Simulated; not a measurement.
# F6CdPb, a composed functional: a self-consistent calculation at fixed positions

Program: an electronic-structure code (development build), plane waves with its own PAW datasets. The cell is a known structure type with other elements put in, then strained and with its atoms displaced. It was generated, and needn't be a real material.

## Input

Lengths are in Å, energies in eV and positions fractional. Keys for the starting density, mixing and convergence are left out.

```yaml
crystal:
  lattice:
    - [5.299145, 0.072599, 0.010634]
    - [-2.5867, 4.551348, 0.100952]
    - [-0.032364, -2.948211, 4.915331]
  atoms:
    - { symbol: F, position: [0.435171, 0.245158, 0.245998] }
    - { symbol: F, position: [0.02142, 0.433922, 0.252306] }
    - { symbol: F, position: [0.806723, 0.822332, 0.241325] }
    - { symbol: F, position: [0.567458, 0.764406, 0.750076] }
    - { symbol: F, position: [0.989271, 0.558907, 0.744643] }
    - { symbol: F, position: [0.191621, 0.161322, 0.734849] }
    - { symbol: Cd, position: [0.509432, 0.001213, 0.501119] }
    - { symbol: Pb, position: [0.990848, 0.000643, 0.000677] }
kpoints:
  mp_grid: { grid: [4, 5, 4], shift: [0.5, 0.0, 0.0] }
magnetization:
  spin_polarized: false
scf:
  occupations: { method: fermi_dirac }
  lower_state_search: "off"
hamiltonian:
  pseudopotentials: { kind: paw }
  xc: { exchange: r2scan, correlation: pbe }
basis:
  ecutwfc: 500
```

## Result

- Free energy: -25045.1596 eV per cell, -3130.6450 eV per atom (its zero depends on the PAW datasets)
- Energy extrapolated to zero smearing: -25045.1596 eV per cell
- Valence electrons: 76
- k-points at the start of the run: 40
- Spin: not polarised

Electrons near each atom are the smooth valence density's integral over a sphere (radii in Å: F 0.96, Cd 1.40, Pb 1.40). The spheres may overlap, only waves up to 11 Å⁻¹ are summed, and the values aren't ionic charges.

| Atom | Electrons |
|---|---|
| F 1 | 6.69 |
| F 2 | 6.73 |
| F 3 | 6.74 |
| F 4 | 6.71 |
| F 5 | 6.69 |
| F 6 | 6.71 |
| Cd 7 | 18.23 |
| Pb 8 | 12.16 |

Long-wave Fourier components of the smooth valence density, as its integral over the cell times exp(-iG·r), in electrons:

| h k l | d, Å | Re | Im |
|---|---|---|---|
| 0 0 1 | 4.982 | -6.71 | 0.07 |
| 1 0 0 | 4.465 | -0.74 | 1.19 |
| 1 -1 0 | 4.362 | -0.48 | 1.53 |
| 0 1 -1 | 4.327 | 0.33 | -0.19 |
| 0 1 0 | 3.988 | 19.9 | -0.15 |
| 1 0 -1 | 3.899 | 18.5 | 0.39 |
| 1 -1 1 | 3.842 | 20.3 | -1.02 |
| 1 0 1 | 2.948 | 24.7 | 0.33 |
| 1 -1 -1 | 2.912 | 23.8 | 0.52 |
| 0 1 -2 | 2.834 | 24.4 | 0.65 |
| 1 1 -1 | 2.679 | 5.28 | 0.18 |
| 2 -1 0 | 2.649 | 5.40 | -0.03 |
| 1 -2 1 | 2.616 | 5.54 | 0.70 |
| 0 1 1 | 2.557 | -10.8 | 1.28 |

This state isn't known to be the ground state.
